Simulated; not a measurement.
# Se4Sm2, a composed functional: a self-consistent calculation at fixed positions

Program: an electronic-structure code (development build), plane waves with its own PAW datasets. The cell is a known structure type with other elements put in, at an estimated volume. It was generated, and needn't be a real material.

## Input

Lengths are in Å, energies in eV and positions fractional. Keys for the starting density, mixing and convergence are left out.

```yaml
crystal:
  lattice:
    - [4.162713, 0.0, 0.0]
    - [0.0, 4.162713, 0.0]
    - [0.0, 0.0, 8.505309]
  atoms:
    - { symbol: Se, position: [0.0, 0.0, 0.0] }
    - { symbol: Se, position: [0.5, 0.5, 0.0] }
    - { symbol: Se, position: [0.5, 0.0, 0.63] }
    - { symbol: Se, position: [0.0, 0.5, 0.37] }
    - { symbol: Sm, position: [0.5, 0.0, 0.27], spin: 5.0 }
    - { symbol: Sm, position: [0.0, 0.5, 0.73], spin: -5.0 }
kpoints:
  mp_grid: { grid: [3, 3, 1], shift: [0, 0, 0] }
magnetization:
  spin_polarized: true
scf:
  occupations: { method: gaussian, width: 0.2982 }
hamiltonian:
  pseudopotentials: { kind: paw }
  xc:
    exchange: pbe
    correlation: pbe
    exx: { coeff: 0.112, omega: 0.294 }
total_charge: 1
basis:
  ecutwfc: 420
```

## Result

The hybrid ran on the mesh above. Its free energy and density were then corrected to a 4×4×2 mesh, by adding the change that a PBE run showed between the two meshes.

- Free energy: -38389.0623 eV per cell, -6398.1771 eV per atom (its zero depends on the PAW datasets)
- Valence electrons: 95
- k-points at the start of the run: 3
- Spin: collinear
- Total spin moment of the cell: about 0.0 μB

Electrons near each atom are the smooth valence density's integral over a sphere (radii in Å: Se 1.40, Sm 1.40). The spheres may overlap, only waves up to 11 Å⁻¹ are summed, and the values aren't ionic charges. The spin moments are the program's own, from other spheres that don't overlap.

| Atom | Electrons | Spin moment, μB |
|---|---|---|
| Se 1 | 14.78 | 0.00 |
| Se 2 | 14.78 | 0.00 |
| Se 3 | 14.93 | 0.08 |
| Se 4 | 14.93 | -0.08 |
| Sm 5 | 13.51 | 5.22 |
| Sm 6 | 13.51 | -5.22 |

Long-wave Fourier components of the smooth valence density, as its integral over the cell times exp(-iG·r), in electrons:

| h k l | d, Å | Re | Im |
|---|---|---|---|
| 0 0 1 | 8.505 | 5.76 | 0.00 |
| 0 0 2 | 4.253 | 2.35 | 0.00 |
| 0 1 1 | 3.739 | 0.00 | -2.43 |
| 0 1 -1 | 3.739 | 0.00 | 2.43 |
| 1 0 1 | 3.739 | 0.00 | 2.43 |
| 1 0 -1 | 3.739 | 0.00 | -2.43 |
| 0 1 2 | 2.975 | 0.00 | -17.4 |
| 0 1 -2 | 2.975 | 0.00 | 17.4 |
| 1 0 2 | 2.975 | 0.00 | 17.4 |
| 1 0 -2 | 2.975 | 0.00 | -17.4 |
| 1 1 0 | 2.943 | -16.9 | 0.00 |
| 1 -1 0 | 2.943 | -16.9 | 0.00 |
| 0 0 3 | 2.835 | 42.7 | 0.00 |
| 1 1 1 | 2.782 | 36.7 | 0.00 |

This state isn't known to be the ground state. An open f shell has many self-consistent states, and a run often ends in a higher one.
